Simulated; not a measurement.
# Ti2P2, PBE: a self-consistent calculation at fixed positions

Program: an electronic-structure code (development build), plane waves with its own PAW datasets. The cell is a known structure type with other elements put in, at an estimated volume. It was generated, and needn't be a real material.

## Input

Lengths are in Å, energies in eV and positions fractional. Keys for the starting density, mixing and convergence are left out.

```yaml
crystal:
  lattice:
    - [5.21020663, 2.60510331, 2.60510331]
    - [2.60510331, 5.21020663, 2.60510331]
    - [2.60510331, 2.60510331, 5.21020663]
  atoms:
    - { symbol: Ti, position: [0.0, 0.0, 0.0], spin: 1.0 }
    - { symbol: Ti, position: [0.5, 0.5, 0.5], spin: 1.0 }
    - { symbol: P, position: [0.25, 0.25, 0.25] }
    - { symbol: P, position: [0.75, 0.75, 0.75] }
kpoints:
  mp_grid: { grid: [6, 6, 6], shift: [0.0, 0.0, 0.0] }
magnetization:
  spin_polarized: true
scf:
  occupations: { method: gaussian, width: 0.0932 }
hamiltonian:
  pseudopotentials: { kind: paw }
  xc: pbe
basis:
  ecutwfc: 420
```

## Result

- Free energy: -6514.7782 eV per cell, -1628.6946 eV per atom (its zero depends on the PAW datasets)
- Energy extrapolated to zero smearing: -6514.7713 eV per cell
- Valence electrons: 34
- k-points at the start of the run: 32
- Spin: collinear, with every site's spin moment under 0.01 μB

Electrons near each atom are the smooth valence density's integral over a sphere (radii in Å: Ti 1.40, P 1.39). The spheres may overlap, only waves up to 11 Å⁻¹ are summed, and the values aren't ionic charges.

| Atom | Electrons |
|---|---|
| Ti 1 | 10.78 |
| Ti 2 | 10.78 |
| P 3 | 4.66 |
| P 4 | 4.66 |

Long-wave Fourier components of the smooth valence density, as the integral over the cell of the density times exp(-iG·r), in electrons:

| h k l | d, Å | Re | Im |
|---|---|---|---|
| 0 1 1 | 3.008 | 10.9 | 0.00 |
| 1 0 1 | 3.008 | 10.9 | 0.00 |
| 1 1 0 | 3.008 | 10.9 | 0.00 |
| 2 2 2 | 3.008 | 10.9 | 0.00 |
| 1 1 2 | 2.605 | 15.2 | 0.00 |
| 1 2 1 | 2.605 | 15.2 | 0.00 |
| 2 1 1 | 2.605 | 15.2 | 0.00 |
| 0 1 -1 | 1.842 | 8.83 | 0.00 |
| 1 0 -1 | 1.842 | 8.83 | 0.00 |
| 1 -1 0 | 1.842 | 8.83 | 0.00 |
| 2 3 3 | 1.842 | 8.83 | 0.00 |
| 3 2 3 | 1.842 | 8.83 | 0.00 |
| 3 3 2 | 1.842 | 8.83 | 0.00 |
| 2 0 0 | 1.571 | 6.99 | 0.00 |

This state isn't known to be the ground state.
